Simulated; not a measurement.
# YbB2Co3, LDA +U: a self-consistent calculation at fixed positions

Program: an electronic-structure code (development build), plane waves with its own PAW datasets. The cell is a known structure type with other elements put in, then strained and with its atoms displaced. It was generated, and needn't be a real material.

## Input

Lengths are in Å, energies in eV and positions fractional. Keys for the starting density, mixing and convergence are left out.

```yaml
crystal:
  lattice:
    - [2.518009, 4.278082, 0.054246]
    - [-2.467842, 4.249118, 0.023852]
    - [0.018385, 0.027274, 3.033832]
  atoms:
    - { symbol: Yb, position: [0.012444, 0.081447, 0.964185], spin: 1, spin_axis: [-0.31082, -0.51382, 0.79962] }
    - { symbol: B, position: [0.358113, 0.283131, 0.091408] }
    - { symbol: B, position: [0.627803, 0.629955, 0.019622] }
    - { symbol: Co, position: [0.491792, 0.498865, 0.543825], spin: 3, spin_axis: [0.01907, -0.64398, 0.76481] }
    - { symbol: Co, position: [0.518168, 0.94241, 0.481369], spin: 3, spin_axis: [-0.38191, 0.37937, 0.84275] }
    - { symbol: Co, position: [0.990868, 0.585266, 0.539423], spin: 3, spin_axis: [0.51323, 0.85045, -0.11547] }
kpoints:
  mp_grid: { grid: [4, 4, 6], shift: [0.5, 0.0, 0.0] }
magnetization:
  noncollinear: true
  spin_orbit: false
scf:
  occupations: { method: cold, width: 0.1181 }
hamiltonian:
  pseudopotentials: { kind: paw }
  xc: lda
  hubbard:
    sites: [{ species: Co, l: d, u_eff: 4.18 }]
    projectors: all-electron-ortho-atomic
basis:
  ecutwfc: 420
```

## Result

- Free energy: -29039.4055 eV per cell, -4839.9009 eV per atom (its zero depends on the PAW datasets)
- Energy extrapolated to zero smearing: -29039.4336 eV per cell
- Valence electrons: 81
- k-points at the start of the run: 96
- Spin: spinor wavefunctions
- Total spin moment of the cell: about (0.3, 1.5, 0.1) μB

Electrons near each atom are the smooth valence density's integral over a sphere (radii in Å: Yb 1.40, B 1.15, Co 1.39). The spheres may overlap, only waves up to 11 Å⁻¹ are summed, and the values aren't ionic charges. The spin moments are the program's own, under a smooth weight round each atom that overlaps its neighbours', so an atom can show some of a neighbour's spin and they needn't add up to the total.

| Atom | Electrons | Spin moment (x, y, z), μB |
|---|---|---|
| Yb 1 | 22.43 | 0.02, 0.09, 0.01 |
| B 2 | 2.99 | -0.01, -0.03, 0.00 |
| B 3 | 3.32 | -0.01, -0.03, 0.00 |
| Co 4 | 17.75 | -0.14, -0.70, -0.05 |
| Co 5 | 17.75 | 0.18, 0.91, 0.07 |
| Co 6 | 17.15 | 0.26, 1.33, 0.10 |

Eigenvalues of the Hubbard occupation matrices (spin and orbital together):

- Co 4 3d: 0.39 0.72 0.76 0.80 0.83 0.87 0.88 0.88 0.91 0.93
- Co 5 3d: 0.37 0.66 0.76 0.79 0.81 0.87 0.90 0.90 0.93 0.95
- Co 6 3d: 0.23 0.41 0.78 0.86 0.89 0.90 0.93 0.93 0.94 0.96

Long-wave Fourier components of the smooth valence density, as its integral over the cell times exp(-iG·r), in electrons:

| h k l | d, Å | Re | Im |
|---|---|---|---|
| 1 0 0 | 4.325 | 2.21 | 0.09 |
| 0 1 0 | 4.282 | 1.74 | 2.41 |
| 1 1 0 | 4.263 | 2.35 | -7.38 |
| 0 0 1 | 3.033 | -18.5 | 7.82 |
| 1 0 1 | 2.507 | 24.3 | 2.33 |
| 1 1 1 | 2.493 | 21.3 | -6.16 |
| 1 -1 0 | 2.493 | 6.63 | 5.03 |
| 2 1 0 | 2.481 | 2.48 | -3.35 |
| 0 1 -1 | 2.477 | 21.0 | -12.7 |
| 0 1 1 | 2.474 | 21.5 | -20.2 |
| 1 0 -1 | 2.461 | 23.8 | -6.98 |
| 1 2 0 | 2.457 | -6.55 | -28.4 |
| 1 1 -1 | 2.451 | 20.4 | -15.9 |
| 2 0 0 | 2.163 | 42.7 | -2.16 |

This state isn't known to be the ground state.
